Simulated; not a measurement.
# Br8Rb2Au2, r2SCAN: a self-consistent calculation at fixed positions

Program: an electronic-structure code (development build), plane waves with its own PAW datasets. The cell is a known structure type with other elements put in, at an estimated volume. It was generated, and needn't be a real material.

## Input

Lengths are in Å, energies in eV and positions fractional. Keys for the starting density, mixing and convergence are left out.

```yaml
crystal:
  lattice:
    - [0.0, 6.130684, 0.0]
    - [1.397811, -3.065342, 6.346047]
    - [10.138169, 0.0, 0.0]
  atoms:
    - { symbol: Br, position: [0.313, 0.0374, 0.1446] }
    - { symbol: Br, position: [0.7756, 0.9626, 0.3554] }
    - { symbol: Br, position: [0.687, 0.9626, 0.8554] }
    - { symbol: Br, position: [0.2244, 0.0374, 0.6446] }
    - { symbol: Rb, position: [0.7263, 0.5, 0.75] }
    - { symbol: Rb, position: [0.2737, 0.5, 0.25] }
    - { symbol: Br, position: [0.1645, 0.371, 0.9306] }
    - { symbol: Br, position: [0.2935, 0.629, 0.5694] }
    - { symbol: Br, position: [0.8355, 0.629, 0.0694] }
    - { symbol: Br, position: [0.7065, 0.371, 0.4306] }
    - { symbol: Au, position: [0.0, 0.0, 0.0] }
    - { symbol: Au, position: [0.5, 0.0, 0.5] }
kpoints:
  mp_grid: { grid: [3, 3, 2], shift: [0.0, 0.5, 0.5] }
magnetization:
  spin_polarized: false
scf:
  occupations: { method: fermi_dirac }
  lower_state_search: "off"
hamiltonian:
  pseudopotentials: { kind: paw }
  xc: r2scan
basis:
  ecutwfc: 500
```

## Result

- Free energy: -55236.0274 eV per cell, -4603.0023 eV per atom (its zero depends on the PAW datasets)
- Energy extrapolated to zero smearing: -55236.0273 eV per cell
- Valence electrons: 112
- k-points at the start of the run: 6
- Spin: not polarised

Electrons near each atom are the smooth valence density's integral over a sphere (radii in Å: Br 1.40, Rb 1.40, Au 1.40). The spheres may overlap, only waves up to 11 Å⁻¹ are summed, and the values aren't ionic charges.

| Atom | Electrons |
|---|---|
| Br 1 | 6.15 |
| Br 2 | 6.15 |
| Br 3 | 6.15 |
| Br 4 | 6.15 |
| Rb 5 | 7.44 |
| Rb 6 | 7.44 |
| Br 7 | 6.18 |
| Br 8 | 6.18 |
| Br 9 | 6.18 |
| Br 10 | 6.18 |
| Au 11 | 18.11 |
| Au 12 | 18.11 |

Long-wave Fourier components of the smooth valence density, as the integral over the cell of the density times exp(-iG·r), in electrons:

| h k l | d, Å | Re | Im |
|---|---|---|---|
| 0 1 0 | 6.346 | 25.6 | 0.00 |
| 1 0 0 | 5.520 | -1.86 | 0.00 |
| 1 -1 0 | 5.520 | 1.86 | 0.00 |
| 1 0 1 | 5.026 | 30.6 | 0.00 |
| 1 -1 -1 | 5.026 | 30.6 | 0.00 |
| 0 0 2 | 4.950 | 26.4 | 0.00 |
| 1 0 -1 | 4.640 | 38.1 | 0.00 |
| 1 -1 1 | 4.640 | 38.1 | 0.00 |
| 0 1 2 | 4.388 | 35.0 | 0.00 |
| 1 0 2 | 3.870 | -12.6 | 0.00 |
| 1 -1 -2 | 3.870 | 12.6 | 0.00 |
| 0 1 -2 | 3.550 | 21.3 | 0.00 |
| 1 0 -2 | 3.525 | 17.2 | 0.00 |
| 1 -1 2 | 3.525 | -17.2 | 0.00 |

This state isn't known to be the ground state.
